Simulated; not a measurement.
# CrCoF5, PBE with spin-orbit coupling: a self-consistent calculation at fixed positions

Program: an electronic-structure code (development build), plane waves with its own PAW datasets. The cell is a known structure type with other elements put in, at an estimated volume. It was generated, and needn't be a real material.

## Input

Lengths are in Å, energies in eV and positions fractional. Keys for the starting density, mixing and convergence are left out.

```yaml
crystal:
  lattice:
    - [0.0, 0.0, 3.473631]
    - [3.626982, -3.028466, 1.736815]
    - [3.626982, 3.028466, -1.736815]
  atoms:
    - { symbol: Cr, position: [0.0, 0.0, 0.0], spin: 3, spin_axis: [0.72047, 0.60158, -0.345] }
    - { symbol: Co, position: [0.0, 0.5, 0.5], spin: 3, spin_axis: [0.72047, 0.60158, -0.345] }
    - { symbol: F, position: [0.0, 0.742, 0.742] }
    - { symbol: F, position: [0.0, 0.258, 0.258] }
    - { symbol: F, position: [0.5, 0.5, 0.5] }
    - { symbol: F, position: [0.709, 0.791, 0.209] }
    - { symbol: F, position: [0.291, 0.209, 0.791] }
kpoints:
  mp_grid: { grid: [6, 4, 4], shift: [0.5, 0.5, 0.5] }
magnetization:
  noncollinear: true
  spin_orbit: true
scf:
  occupations: { method: fermi_dirac }
hamiltonian:
  pseudopotentials: { kind: paw_fr }
  xc: pbe
basis:
  ecutwfc: 420
```

## Result

- Free energy: -12544.9792 eV per cell, -1792.1399 eV per atom (its zero depends on the PAW datasets)
- Energy extrapolated to zero smearing: -12544.9465 eV per cell
- Valence electrons: 66
- k-points at the start of the run: 48
- Spin: spinor wavefunctions
- Total spin moment of the cell: about (0.3, -0.1, -4.0) μB

Electrons near each atom are the smooth valence density's integral over a sphere (radii in Å: Cr 1.40, Co 1.39, F 0.96). The spheres may overlap, only waves up to 11 Å⁻¹ are summed, and the values aren't ionic charges. The spin moments are the program's own, under a smooth weight round each atom that overlaps its neighbours', so an atom can show some of a neighbour's spin and they needn't add up to the total.

| Atom | Electrons | Spin moment (x, y, z), μB |
|---|---|---|
| Cr 1 | 13.55 | 0.23, -0.09, -3.08 |
| Co 2 | 19.68 | 0.03, -0.01, -0.42 |
| F 3 | 6.82 | 0.02, -0.01, -0.28 |
| F 4 | 6.82 | 0.02, -0.01, -0.28 |
| F 5 | 6.88 | 0.01, 0.00, -0.10 |
| F 6 | 6.78 | 0.01, -0.01, -0.20 |
| F 7 | 6.78 | 0.01, -0.01, -0.20 |

Long-wave Fourier components of the smooth valence density, as its integral over the cell times exp(-iG·r), in electrons:

| h k l | d, Å | Re | Im |
|---|---|---|---|
| 0 1 0 | 4.649 | -6.96 | 0.00 |
| 0 0 1 | 4.649 | -6.96 | 0.00 |
| 0 1 1 | 3.627 | 29.5 | 0.00 |
| 1 0 -1 | 3.133 | -9.23 | 0.00 |
| 1 1 0 | 3.133 | -9.23 | 0.00 |
| 0 1 -1 | 3.029 | 28.8 | 0.00 |
| 1 0 0 | 3.013 | 24.4 | 0.00 |
| 1 1 -1 | 3.013 | 24.4 | 0.00 |
| 0 2 0 | 2.325 | 5.94 | 0.00 |
| 0 0 2 | 2.325 | 5.94 | 0.00 |
| 1 -1 -1 | 2.318 | 2.37 | 0.00 |
| 1 1 1 | 2.318 | 2.37 | 0.00 |
| 1 0 -2 | 2.318 | 2.37 | 0.00 |
| 1 2 0 | 2.318 | 2.37 | 0.00 |

This state isn't known to be the ground state.
